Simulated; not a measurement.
# ErO6Ba2, PBEsol: a self-consistent calculation at fixed positions

Program: an electronic-structure code (development build), plane waves with its own PAW datasets. The cell is a crystal's, with a point defect. It was generated, and needn't be a real material.

## Input

Lengths are in Å, energies in eV and positions fractional. Keys for the starting density, mixing and convergence are left out.

```yaml
crystal:
  lattice:
    - [-0.039389, 4.22126, 4.301949]
    - [4.225107, -0.061081, 4.32364]
    - [4.159917, 4.17776, 0.00411]
  atoms:
    - { symbol: Er, position: [0.494415, 0.515286, 0.522145] }
    - { symbol: O, position: [0.79273, 0.229794, 0.225903] }
    - { symbol: O, position: [0.247332, 0.737161, 0.263268] }
    - { symbol: O, position: [0.235686, 0.778891, 0.765071] }
    - { symbol: O, position: [0.772956, 0.207942, 0.780774] }
    - { symbol: O, position: [0.255226, 0.238178, 0.752083] }
    - { symbol: O, position: [0.755222, 0.795079, 0.241888] }
    - { symbol: Ba, position: [0.237873, 0.249932, 0.274673] }
    - { symbol: Ba, position: [0.749677, 0.762853, 0.731746] }
kpoints:
  mp_grid: { grid: [4, 4, 4], shift: [0.0, 0.0, 0.0] }
magnetization:
  spin_polarized: false
scf:
  occupations: { method: fermi_dirac, width: 0.0155 }
  lower_state_search: "off"
hamiltonian:
  pseudopotentials: { kind: paw }
  xc: pbesol
basis:
  ecutwfc: 420
```

## Result

- Free energy: -27060.0911 eV per cell, -3006.6768 eV per atom (its zero depends on the PAW datasets)
- Energy extrapolated to zero smearing: -27060.0796 eV per cell
- Valence electrons: 78
- k-points at the start of the run: 36
- Spin: not polarised

Electrons near each atom are the smooth valence density's integral over a sphere (radii in Å: Er 1.40, O 0.95, Ba 1.40). The spheres may overlap, only waves up to 11 Å⁻¹ are summed, and the values aren't ionic charges.

| Atom | Electrons |
|---|---|
| Er 1 | 20.27 |
| O 2 | 5.30 |
| O 3 | 5.40 |
| O 4 | 5.40 |
| O 5 | 5.34 |
| O 6 | 5.38 |
| O 7 | 5.35 |
| Ba 8 | 7.33 |
| Ba 9 | 7.33 |

Long-wave Fourier components of the smooth valence density, as its integral over the cell times exp(-iG·r), in electrons:

| h k l | d, Å | Re | Im |
|---|---|---|---|
| 0 1 0 | 4.965 | -13.0 | 1.67 |
| 1 0 0 | 4.932 | -14.9 | -0.90 |
| 1 1 1 | 4.870 | -13.9 | 3.27 |
| 0 0 1 | 4.863 | -17.4 | 2.52 |
| 1 1 0 | 4.311 | 16.7 | 0.29 |
| 1 0 1 | 4.229 | 16.9 | -0.70 |
| 0 1 1 | 4.211 | 16.5 | -3.89 |
| 0 1 -1 | 3.025 | 13.2 | -1.63 |
| 1 -1 0 | 3.022 | 13.2 | 5.64 |
| 1 2 1 | 3.021 | 12.8 | -0.54 |
| 2 1 1 | 3.013 | 12.5 | -1.70 |
| 1 0 -1 | 3.003 | 12.6 | 5.02 |
| 1 1 2 | 2.948 | 11.6 | -3.94 |
| 1 2 0 | 2.603 | -14.4 | 2.84 |

This state isn't known to be the ground state.
